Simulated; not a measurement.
# O6Os2B2, PBE: a self-consistent calculation at fixed positions

Program: an electronic-structure code (development build), plane waves with its own PAW datasets. The cell is a known structure type with other elements put in, then strained and with its atoms displaced. It was generated, and needn't be a real material.

## Input

Lengths are in Å, energies in eV and positions fractional. Keys for the starting density, mixing and convergence are left out.

```yaml
crystal:
  lattice:
    - [1.4263, 2.485206, -0.038617]
    - [-1.427981, 2.486177, -0.053482]
    - [0.054068, -0.1934, 10.497843]
  atoms:
    - { symbol: O, position: [0.261519, 0.445074, 0.077334] }
    - { symbol: O, position: [0.674426, 0.619268, 0.579347] }
    - { symbol: O, position: [0.325947, 0.372878, 0.412824] }
    - { symbol: O, position: [0.681014, 0.662934, 0.911805] }
    - { symbol: O, position: [0.949381, 0.986563, 0.248856] }
    - { symbol: O, position: [0.957062, 0.971986, 0.750172] }
    - { symbol: Os, position: [0.249559, 0.328291, 0.251191] }
    - { symbol: Os, position: [0.602693, 0.676044, 0.750934] }
    - { symbol: B, position: [0.054032, 0.968593, 0.998477] }
    - { symbol: B, position: [0.958715, 0.980628, 0.48021] }
kpoints:
  mp_grid: { grid: [7, 7, 2], shift: [0.0, 0.0, 0.0] }
magnetization:
  spin_polarized: false
scf:
  occupations: { method: fermi_dirac }
  lower_state_search: "off"
hamiltonian:
  pseudopotentials: { kind: paw }
  xc: pbe
basis:
  ecutwfc: 420
```

## Result

- Free energy: -26455.5760 eV per cell, -2645.5576 eV per atom (its zero depends on the PAW datasets)
- Energy extrapolated to zero smearing: -26455.5297 eV per cell
- Valence electrons: 74
- k-points at the start of the run: 50
- Spin: not polarised

Electrons near each atom are the smooth valence density's integral over a sphere (radii in Å: O 0.95, Os 1.40, B 1.15). The spheres may overlap, only waves up to 11 Å⁻¹ are summed, and the values aren't ionic charges.

| Atom | Electrons |
|---|---|
| O 1 | 5.89 |
| O 2 | 5.84 |
| O 3 | 6.04 |
| O 4 | 6.00 |
| O 5 | 6.83 |
| O 6 | 6.82 |
| Os 7 | 18.85 |
| Os 8 | 19.00 |
| B 9 | 2.90 |
| B 10 | 2.80 |

Long-wave Fourier components of the smooth valence density, as its integral over the cell times exp(-iG·r), in electrons:

| h k l | d, Å | Re | Im |
|---|---|---|---|
| 0 0 1 | 10.492 | 0.06 | -0.20 |
| 0 0 2 | 5.246 | -21.5 | 1.42 |
| 0 0 3 | 3.497 | 0.12 | -0.35 |
| 0 0 4 | 2.623 | 17.4 | -0.82 |
| 1 1 0 | 2.484 | -4.76 | -0.02 |
| 0 1 0 | 2.475 | -8.69 | 3.15 |
| 1 0 0 | 2.474 | -2.42 | -1.05 |
| 1 1 -1 | 2.438 | -17.9 | -4.13 |
| 0 1 -1 | 2.424 | 17.7 | 1.04 |
| 1 0 -1 | 2.413 | 19.3 | 5.54 |
| 1 0 1 | 2.403 | -16.5 | -7.07 |
| 1 1 1 | 2.398 | 16.3 | 4.61 |
| 0 1 1 | 2.395 | -17.7 | 2.53 |
| 1 1 -2 | 2.278 | -0.47 | 1.95 |

This state isn't known to be the ground state.
